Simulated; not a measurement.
# As2LaPt2, r2SCAN: a self-consistent calculation at fixed positions

Program: an electronic-structure code (development build), plane waves with its own PAW datasets. The cell is a known structure type with other elements put in, then strained and with its atoms displaced. It was generated, and needn't be a real material.

## Input

Lengths are in Å, energies in eV and positions fractional. Keys for the starting density, mixing and convergence are left out.

```yaml
crystal:
  lattice:
    - [0.049585, 4.074453, -0.045119]
    - [4.069274, 0.049585, -0.005347]
    - [2.065856, 2.116247, -4.983861]
  atoms:
    - { symbol: As, position: [0.370657, 0.385525, 0.257832] }
    - { symbol: As, position: [0.610759, 0.593342, 0.765895] }
    - { symbol: La, position: [0.978643, 0.991175, 0.993925] }
    - { symbol: Pt, position: [0.740231, 0.262628, 0.495757] }
    - { symbol: Pt, position: [0.25411, 0.719612, 0.510655] }
kpoints:
  mp_grid: { grid: [5, 5, 4], shift: [0.0, 0.0, 0.0] }
magnetization:
  spin_polarized: false
scf:
  occupations: { method: fermi_dirac, width: 0.0133 }
  lower_state_search: "off"
hamiltonian:
  pseudopotentials: { kind: paw }
  xc: r2scan
basis:
  ecutwfc: 500
```

## Result

- Free energy: -41069.4899 eV per cell, -8213.8980 eV per atom (its zero depends on the PAW datasets)
- Energy extrapolated to zero smearing: -41069.4893 eV per cell
- Valence electrons: 77
- k-points at the start of the run: 51
- Spin: not polarised

Electrons near each atom are the smooth valence density's integral over a sphere (radii in Å: As 1.40, La 1.40, Pt 1.40). The spheres may overlap, only waves up to 11 Å⁻¹ are summed, and the values aren't ionic charges.

| Atom | Electrons |
|---|---|
| As 1 | 15.01 |
| As 2 | 14.88 |
| La 3 | 8.40 |
| Pt 4 | 17.62 |
| Pt 5 | 17.63 |

Long-wave Fourier components of the smooth valence density, as its integral over the cell times exp(-iG·r), in electrons:

| h k l | d, Å | Re | Im |
|---|---|---|---|
| 0 0 1 | 4.958 | -21.6 | 0.83 |
| 1 0 1 | 3.797 | -8.19 | 1.24 |
| 0 1 1 | 3.767 | -6.46 | 0.72 |
| 0 1 0 | 3.761 | -16.0 | -1.09 |
| 1 0 0 | 3.739 | -12.2 | -0.23 |
| 1 1 1 | 2.914 | 1.94 | 0.70 |
| 1 -1 0 | 2.844 | 2.41 | 0.92 |
| 1 0 2 | 2.594 | 12.8 | -0.46 |
| 0 1 2 | 2.568 | 15.8 | -0.76 |
| 0 1 -1 | 2.562 | 16.6 | 1.78 |
| 1 0 -1 | 2.539 | 14.5 | 1.84 |
| 1 1 2 | 2.531 | 19.0 | 1.41 |
| 1 1 0 | 2.493 | 23.3 | 2.17 |
| 1 -1 1 | 2.482 | 22.2 | -0.89 |

This state isn't known to be the ground state.
